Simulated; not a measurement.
# Sn2S2Ni3, r2SCAN: a self-consistent calculation at fixed positions

Program: an electronic-structure code (development build), plane waves with its own PAW datasets. The cell is a slab in vacuum. It was generated, and needn't be a real material.

## Input

Lengths are in Å, energies in eV and positions fractional. Keys for the starting density, mixing and convergence are left out.

```yaml
crystal:
  lattice:
    - [5.587493, 0.0, 0.0]
    - [2.686834, 4.987063, 0.0]
    - [0.0, 0.0, 12.98787]
  atoms:
    - { symbol: Sn, position: [0.636372, 0.731444, 0.218915] }
    - { symbol: S, position: [0.314111, 0.320251, 0.08576] }
    - { symbol: S, position: [0.985372, 0.144094, 0.324541] }
    - { symbol: Ni, position: [0.690545, 0.223787, 0.211395], spin: 2.0 }
    - { symbol: Ni, position: [0.531564, 0.520047, 0.016794], spin: 2.0 }
    - { symbol: Ni, position: [0.197415, 0.698379, 0.20376], spin: 2.0 }
    - { symbol: Sn, position: [0.05072, 0.015569, 0.029482] }
kpoints:
  mp_grid: { grid: [4, 4, 1], shift: [0.0, 0.5, 0.0] }
magnetization:
  spin_polarized: true
scf:
  occupations: { method: fermi_dirac }
hamiltonian:
  pseudopotentials: { kind: paw }
  xc: r2scan
basis:
  ecutwfc: 500
```

## Result

- Free energy: -31421.8630 eV per cell, -4488.8376 eV per atom (its zero depends on the PAW datasets)
- Energy extrapolated to zero smearing: -31421.7843 eV per cell
- Valence electrons: 94
- k-points at the start of the run: 8
- Spin: collinear
- Total spin moment of the cell: about 1.6 μB

Electrons near each atom are the smooth valence density's integral over a sphere (radii in Å: Sn 1.40, S 1.32, Ni 1.38). The spheres may overlap, only waves up to 11 Å⁻¹ are summed, and the values aren't ionic charges. The spin moments are the program's own, from other spheres that don't overlap.

| Atom | Electrons | Spin moment, μB |
|---|---|---|
| Sn 1 | 12.05 | 0.00 |
| S 2 | 5.31 | 0.05 |
| S 3 | 5.20 | 0.08 |
| Ni 4 | 17.58 | 0.42 |
| Ni 5 | 17.27 | 0.79 |
| Ni 6 | 17.31 | 0.27 |
| Sn 7 | 12.02 | -0.02 |

Long-wave Fourier components of the smooth valence density, as its integral over the cell times exp(-iG·r), in electrons:

| h k l | d, Å | Re | Im |
|---|---|---|---|
| 0 0 1 | 12.988 | 45.0 | -59.8 |
| 0 0 2 | 6.494 | -13.0 | -30.0 |
| 0 1 0 | 4.987 | -7.77 | 3.63 |
| 1 0 0 | 4.919 | -10.3 | 4.04 |
| 1 1 0 | 4.830 | 44.3 | 0.45 |
| 0 1 1 | 4.656 | -4.25 | 3.57 |
| 0 1 -1 | 4.656 | -13.6 | -0.01 |
| 1 0 1 | 4.600 | -4.07 | 1.41 |
| 1 0 -1 | 4.600 | -15.9 | -7.33 |
| 1 1 1 | 4.527 | 33.0 | -24.6 |
| 1 1 -1 | 4.527 | 19.3 | 20.6 |
| 0 0 3 | 4.329 | -0.70 | 16.4 |
| 0 1 2 | 3.955 | -0.55 | -1.87 |
| 0 1 -2 | 3.955 | -8.98 | -11.6 |

This state isn't known to be the ground state.
